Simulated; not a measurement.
# Fe2P2O2, PBE: a self-consistent calculation at fixed positions

Program: an electronic-structure code (development build), plane waves with its own PAW datasets. The cell is a known structure type with other elements put in, then strained and with its atoms displaced. It was generated, and needn't be a real material.

## Input

Lengths are in Å, energies in eV and positions fractional. Keys for the starting density, mixing and convergence are left out.

```yaml
crystal:
  lattice:
    - [3.579523, -0.043598, -0.018786]
    - [-0.088939, 7.031589, 0.063312]
    - [-0.016532, 0.027311, 3.18611]
  atoms:
    - { symbol: Fe, position: [0.994659, 0.095325, 0.517609] }
    - { symbol: Fe, position: [0.500056, 0.907969, 0.992562] }
    - { symbol: P, position: [0.00784, 0.292755, 0.014072] }
    - { symbol: P, position: [0.527041, 0.702169, 0.502678] }
    - { symbol: O, position: [0.994341, 0.914022, 0.965404] }
    - { symbol: O, position: [0.500731, 0.093918, 0.472769] }
kpoints:
  mp_grid: { grid: [5, 3, 6], shift: [0.0, 0.5, 0.5] }
magnetization:
  spin_polarized: false
scf:
  occupations: { method: fermi_dirac }
hamiltonian:
  pseudopotentials: { kind: paw }
  xc: pbe
basis:
  ecutwfc: 420
```

## Result

- Free energy: -11602.3914 eV per cell, -1933.7319 eV per atom (its zero depends on the PAW datasets)
- Energy extrapolated to zero smearing: -11602.2939 eV per cell
- Valence electrons: 54
- k-points at the start of the run: 45
- Spin: not polarised

Electrons near each atom are the smooth valence density's integral over a sphere (radii in Å: Fe 1.40, P 1.39, O 0.95). The spheres may overlap, only waves up to 11 Å⁻¹ are summed, and the values aren't ionic charges.

| Atom | Electrons |
|---|---|
| Fe 1 | 17.51 |
| Fe 2 | 17.31 |
| P 3 | 4.58 |
| P 4 | 4.47 |
| O 5 | 5.81 |
| O 6 | 5.78 |

Long-wave Fourier components of the smooth valence density, as its integral over the cell times exp(-iG·r), in electrons:

| h k l | d, Å | Re | Im |
|---|---|---|---|
| 0 1 0 | 7.029 | 31.9 | -0.53 |
| 1 0 0 | 3.579 | 0.03 | 0.90 |
| 0 2 0 | 3.515 | 9.45 | -0.53 |
| 1 -1 0 | 3.221 | 0.29 | 12.6 |
| 0 0 1 | 3.186 | 0.01 | 1.92 |
| 1 1 0 | 3.158 | -0.22 | -11.6 |
| 0 1 1 | 2.921 | -0.30 | 15.7 |
| 0 1 -1 | 2.883 | 0.91 | 12.3 |
| 1 -2 0 | 2.539 | -0.46 | 11.1 |
| 1 2 0 | 2.477 | 0.24 | -10.8 |
| 1 0 -1 | 2.391 | -10.5 | -2.39 |
| 0 2 1 | 2.381 | 0.04 | 26.0 |
| 1 0 1 | 2.368 | -10.6 | 1.55 |
| 0 3 0 | 2.343 | -3.88 | 0.24 |

This state isn't known to be the ground state.
